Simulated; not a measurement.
# Bi2K6, r2SCAN: a self-consistent calculation at fixed positions

Program: an electronic-structure code (development build), plane waves with its own PAW datasets. The cell is strained, with displaced atoms. It was generated, and needn't be a real material.

## Input

Lengths are in Å, energies in eV and positions fractional. Keys for the starting density, mixing and convergence are left out.

```yaml
crystal:
  lattice:
    - [3.181569, 5.282911, -0.188694]
    - [-3.115787, 5.244932, -0.105419]
    - [-0.147368, -0.3005, 11.097772]
  atoms:
    - { symbol: Bi, position: [0.327166, 0.341119, 0.234623] }
    - { symbol: Bi, position: [0.693768, 0.646248, 0.755164] }
    - { symbol: K, position: [0.993986, 0.997085, 0.254772] }
    - { symbol: K, position: [0.063299, 0.979829, 0.766422] }
    - { symbol: K, position: [0.353718, 0.299285, 0.582633] }
    - { symbol: K, position: [0.646335, 0.727151, 0.078401] }
    - { symbol: K, position: [0.288431, 0.333774, 0.895267] }
    - { symbol: K, position: [0.664595, 0.632342, 0.413543] }
kpoints:
  mp_grid: { grid: [4, 4, 2], shift: [0.0, 0.0, 0.0] }
magnetization:
  spin_polarized: false
scf:
  occupations: { method: fermi_dirac }
  lower_state_search: "off"
hamiltonian:
  pseudopotentials: { kind: paw }
  xc: r2scan
basis:
  ecutwfc: 500
```

## Result

- Free energy: -34080.7618 eV per cell, -4260.0952 eV per atom (its zero depends on the PAW datasets)
- Energy extrapolated to zero smearing: -34080.7490 eV per cell
- Valence electrons: 84
- k-points at the start of the run: 20
- Spin: not polarised

Electrons near each atom are the smooth valence density's integral over a sphere (radii in Å: Bi 1.40, K 1.40). The spheres may overlap, only waves up to 11 Å⁻¹ are summed, and the values aren't ionic charges.

| Atom | Electrons |
|---|---|
| Bi 1 | 12.88 |
| Bi 2 | 12.90 |
| K 3 | 7.84 |
| K 4 | 7.84 |
| K 5 | 7.81 |
| K 6 | 7.82 |
| K 7 | 7.83 |
| K 8 | 7.82 |

Long-wave Fourier components of the smooth valence density, as the integral over the cell of the density times exp(-iG·r), in electrons:

| h k l | d, Å | Re | Im |
|---|---|---|---|
| 0 0 1 | 11.082 | 2.05 | 1.00 |
| 0 0 2 | 5.541 | -26.4 | 1.43 |
| 1 0 0 | 5.428 | -10.5 | -2.58 |
| 0 1 0 | 5.375 | -11.7 | -0.16 |
| 1 1 0 | 5.258 | -14.9 | -2.26 |
| 1 0 -1 | 4.976 | 7.73 | -3.23 |
| 1 1 -1 | 4.854 | -14.2 | 3.11 |
| 0 1 -1 | 4.847 | 9.07 | 3.19 |
| 0 1 1 | 4.825 | -5.41 | 0.85 |
| 1 0 1 | 4.780 | -4.64 | -0.14 |
| 1 1 1 | 4.653 | 7.39 | -1.81 |
| 1 0 -2 | 3.980 | -8.43 | -1.74 |
| 1 1 -2 | 3.923 | -12.0 | -3.30 |
| 0 1 -2 | 3.869 | -3.60 | 2.61 |

This state isn't known to be the ground state.
